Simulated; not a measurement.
# Cr4S6, r2SCAN: a self-consistent calculation at fixed positions

Program: an electronic-structure code (development build), plane waves with its own PAW datasets. The cell is a slab in vacuum. It was generated, and needn't be a real material.

## Input

Lengths are in Å, energies in eV and positions fractional. Keys for the starting density, mixing and convergence are left out.

```yaml
crystal:
  lattice:
    - [6.421688, 0.0, 0.0]
    - [-0.092462, 5.727789, 0.0]
    - [0.0, 0.0, 17.734718]
  atoms:
    - { symbol: Cr, position: [0.542064, 0.523343, 0.022556] }
    - { symbol: Cr, position: [0.044032, 0.040084, 0.020961] }
    - { symbol: Cr, position: [0.314982, 0.033888, 0.185736] }
    - { symbol: Cr, position: [0.167494, 0.548351, 0.107936] }
    - { symbol: S, position: [0.358785, 0.204197, 0.063298] }
    - { symbol: S, position: [0.486821, 0.710136, 0.145094] }
    - { symbol: S, position: [0.623283, 0.175898, 0.226408] }
    - { symbol: S, position: [0.133608, 0.379538, 0.232228] }
    - { symbol: S, position: [0.989653, 0.876074, 0.141206] }
    - { symbol: S, position: [0.847705, 0.375292, 0.063614] }
kpoints:
  mp_grid: { grid: [3, 3, 1], shift: [0.0, 0.0, 0.0] }
magnetization:
  spin_polarized: false
scf:
  occupations: { method: gaussian, width: 0.1347 }
  lower_state_search: "off"
hamiltonian:
  pseudopotentials: { kind: paw }
  xc: r2scan
basis:
  ecutwfc: 500
```

## Result

- Free energy: -18959.1599 eV per cell, -1895.9160 eV per atom (its zero depends on the PAW datasets)
- Energy extrapolated to zero smearing: -18959.1045 eV per cell
- Valence electrons: 92
- k-points at the start of the run: 5
- Spin: not polarised

Electrons near each atom are the smooth valence density's integral over a sphere (radii in Å: Cr 1.40, S 1.32). The spheres may overlap, only waves up to 11 Å⁻¹ are summed, and the values aren't ionic charges.

| Atom | Electrons |
|---|---|
| Cr 1 | 13.21 |
| Cr 2 | 13.08 |
| Cr 3 | 13.42 |
| Cr 4 | 13.43 |
| S 5 | 5.46 |
| S 6 | 5.32 |
| S 7 | 5.06 |
| S 8 | 5.11 |
| S 9 | 5.35 |
| S 10 | 5.35 |

Long-wave Fourier components of the smooth valence density, as the integral over the cell of the density times exp(-iG·r), in electrons:

| h k l | d, Å | Re | Im |
|---|---|---|---|
| 0 0 1 | 17.735 | 63.0 | -50.6 |
| 0 0 2 | 8.867 | 13.6 | -51.0 |
| 1 0 0 | 6.421 | 0.67 | -22.6 |
| 1 0 1 | 6.037 | -14.8 | -11.6 |
| 1 0 -1 | 6.037 | 19.8 | -14.0 |
| 0 0 3 | 5.912 | -3.35 | -21.1 |
| 0 1 0 | 5.728 | -1.33 | -7.87 |
| 0 1 1 | 5.451 | -9.68 | -5.77 |
| 0 1 -1 | 5.451 | -0.66 | 0.16 |
| 1 0 2 | 5.201 | -13.0 | 3.75 |
| 1 0 -2 | 5.201 | 22.5 | 7.24 |
| 0 1 2 | 4.811 | -9.35 | 3.49 |
| 0 1 -2 | 4.811 | -12.3 | -1.23 |
| 0 0 4 | 4.434 | 7.97 | -6.12 |

This state isn't known to be the ground state. Spin polarisation was switched off, and a magnetic state may lie much lower.
